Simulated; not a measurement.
# F12Sb2Ba, r2SCAN: a self-consistent calculation at fixed positions

Program: an electronic-structure code (development build), plane waves with its own PAW datasets. The cell is strained, with displaced atoms. It was generated, and needn't be a real material. It carries a charge of -1 e.

## Input

Lengths are in Å, energies in eV and positions fractional. Keys for the starting density, mixing and convergence are left out.

```yaml
crystal:
  lattice:
    - [4.796338, 0.015838, -0.02413]
    - [-2.208196, 4.447338, 0.02058]
    - [-1.556487, -3.139296, 7.660743]
  atoms:
    - { symbol: F, position: [0.295851, 0.85593, 0.513336] }
    - { symbol: Sb, position: [0.895024, 0.615957, 0.395217] }
    - { symbol: Sb, position: [0.581277, 0.265574, 0.89413] }
    - { symbol: F, position: [0.188857, 0.021967, 0.7755] }
    - { symbol: F, position: [0.786677, 0.846674, 0.50913] }
    - { symbol: F, position: [0.47903, 0.503862, 0.018605] }
    - { symbol: F, position: [0.635105, 0.483311, 0.774072] }
    - { symbol: F, position: [0.684568, 0.029043, 0.772122] }
    - { symbol: F, position: [0.99038, 0.378659, 0.268703] }
    - { symbol: F, position: [0.499199, 0.372216, 0.270687] }
    - { symbol: F, position: [0.520252, 0.0429, 0.021222] }
    - { symbol: F, position: [0.952949, 0.843121, 0.273046] }
    - { symbol: F, position: [0.974816, 0.514289, 0.020312] }
    - { symbol: Ba, position: [0.999065, 0.998167, 0.00022] }
    - { symbol: F, position: [0.846833, 0.407417, 0.516032] }
kpoints:
  mp_grid: { grid: [5, 4, 3], shift: [0.0, 0.0, 0.0] }
magnetization:
  spin_polarized: false
scf:
  occupations: { method: cold, width: 0.1035 }
  lower_state_search: "off"
hamiltonian:
  pseudopotentials: { kind: paw }
  xc: r2scan
total_charge: -1
basis:
  ecutwfc: 500
```

## Result

- Free energy: -28650.9399 eV per cell, -1910.0627 eV per atom (its zero depends on the PAW datasets)
- Energy extrapolated to zero smearing: -28650.9383 eV per cell
- Valence electrons: 125
- k-points at the start of the run: 31
- Spin: not polarised

Electrons near each atom are the smooth valence density's integral over a sphere (radii in Å: F 0.96, Sb 1.40, Ba 1.40). The spheres may overlap, only waves up to 11 Å⁻¹ are summed, and the values aren't ionic charges.

| Atom | Electrons |
|---|---|
| F 1 | 7.03 |
| Sb 2 | 19.28 |
| Sb 3 | 19.07 |
| F 4 | 7.10 |
| F 5 | 7.06 |
| F 6 | 7.04 |
| F 7 | 7.08 |
| F 8 | 7.05 |
| F 9 | 7.05 |
| F 10 | 7.06 |
| F 11 | 7.05 |
| F 12 | 7.03 |
| F 13 | 7.08 |
| Ba 14 | 7.87 |
| F 15 | 7.08 |

Long-wave Fourier components of the smooth valence density, as the integral over the cell of the density times exp(-iG·r), in electrons:

| h k l | d, Å | Re | Im |
|---|---|---|---|
| 0 0 1 | 7.660 | 8.25 | -0.88 |
| 0 1 -1 | 4.388 | -5.44 | -38.5 |
| 1 0 -1 | 4.224 | -17.5 | 15.0 |
| 1 -1 0 | 4.140 | -4.97 | -33.6 |
| 0 1 0 | 4.126 | -7.09 | -4.00 |
| 1 0 0 | 4.038 | 3.29 | 24.4 |
| 0 0 2 | 3.830 | 10.8 | 22.6 |
| 1 -1 1 | 3.680 | 3.22 | -1.32 |
| 1 -1 -1 | 3.606 | 2.17 | 3.55 |
| 0 1 -2 | 3.553 | -6.63 | 16.6 |
| 1 0 -2 | 3.433 | 11.0 | 1.86 |
| 0 1 1 | 3.168 | 10.1 | -4.32 |
| 1 0 1 | 3.151 | -19.4 | -21.9 |
| 1 -1 2 | 2.846 | 3.40 | 0.81 |

This state isn't known to be the ground state.
